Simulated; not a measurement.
# SbNi2Li3O6, a composed functional: a self-consistent calculation at fixed positions

Program: an electronic-structure code (development build), plane waves with its own PAW datasets. The cell is a slab in vacuum. It was generated, and needn't be a real material.

## Input

Lengths are in Å, energies in eV and positions fractional. Keys for the starting density, mixing and convergence are left out.

```yaml
crystal:
  lattice:
    - [4.99913, 0.0, 0.0]
    - [0.820141, -5.078602, 0.0]
    - [0.0, 0.0, 20.90146343]
  atoms:
    - { symbol: Sb, position: [0.166893, 0.315159, 0.52722619] }
    - { symbol: Ni, position: [0.250438, 0.708621, 0.59332991] }
    - { symbol: Ni, position: [0.111386, 0.802379, 0.46250739] }
    - { symbol: Li, position: [0.679444, 0.085091, 0.56379544] }
    - { symbol: Li, position: [0.575196, 0.554529, 0.50016881] }
    - { symbol: Li, position: [0.512146, 0.078985, 0.43299857] }
    - { symbol: O, position: [0.834508, 0.170046, 0.49397374] }
    - { symbol: O, position: [0.416369, 0.447901, 0.57761364] }
    - { symbol: O, position: [0.803138, 0.681005, 0.40667009] }
    - { symbol: O, position: [0.381547, 0.888892, 0.51384241] }
    - { symbol: O, position: [0.276127, 0.395604, 0.43812128] }
    - { symbol: O, position: [0.975087, 0.692957, 0.54190101] }
kpoints:
  mp_grid: { grid: [4, 4, 1], shift: [0.0, 0.0, 0.0] }
magnetization:
  spin_polarized: false
scf:
  occupations: { method: fermi_dirac }
  lower_state_search: "off"
hamiltonian:
  pseudopotentials: { kind: paw }
  xc:
    exchange: { pbe: { weight: 1.0, kappa: 1.088, mu: 0.2602 } }
    correlation: { pbe: { weight: 1.0, beta: 0.0798 } }
efield:
  axis: 3
  dipole_correction: true
  amplitude: -0.236
basis:
  ecutwfc: 420
```

## Result

- Free energy: -22267.4897 eV per cell, -1855.6241 eV per atom (its zero depends on the PAW datasets)
- Energy extrapolated to zero smearing: -22267.2730 eV per cell
- Valence electrons: 96
- k-points at the start of the run: 10
- Spin: not polarised

Electrons near each atom are the smooth valence density's integral over a sphere (radii in Å: Sb 1.40, Ni 1.38, Li 1.40, O 0.95). The spheres may overlap, only waves up to 11 Å⁻¹ are summed, and the values aren't ionic charges.

| Atom | Electrons |
|---|---|
| Sb 1 | 13.84 |
| Ni 2 | 19.53 |
| Ni 3 | 17.90 |
| Li 4 | 3.56 |
| Li 5 | 3.72 |
| Li 6 | 3.19 |
| O 7 | 5.66 |
| O 8 | 6.14 |
| O 9 | 5.33 |
| O 10 | 5.72 |
| O 11 | 5.61 |
| O 12 | 5.76 |

Long-wave Fourier components of the smooth valence density, as the integral over the cell of the density times exp(-iG·r), in electrons:

| h k l | d, Å | Re | Im |
|---|---|---|---|
| 0 0 1 | 20.901 | -88.6 | 7.19 |
| 0 0 2 | 10.451 | 68.7 | -11.6 |
| 0 0 3 | 6.967 | -42.5 | 11.7 |
| 0 0 4 | 5.225 | 17.2 | -7.64 |
| 0 1 0 | 5.079 | -8.94 | 21.8 |
| 1 0 0 | 4.935 | 13.0 | -34.0 |
| 0 1 1 | 4.935 | 4.50 | -22.6 |
| 0 1 -1 | 4.935 | 9.84 | -14.6 |
| 1 0 1 | 4.803 | -3.00 | 27.8 |
| 1 0 -1 | 4.803 | -22.7 | 34.2 |
| 0 1 2 | 4.568 | 1.11 | 17.1 |
| 0 1 -2 | 4.568 | -6.06 | 2.88 |
| 1 0 2 | 4.463 | -3.17 | -17.3 |
| 1 0 -2 | 4.463 | 28.0 | -28.6 |

This state isn't known to be the ground state. Spin polarisation was switched off, and a magnetic state may lie much lower.
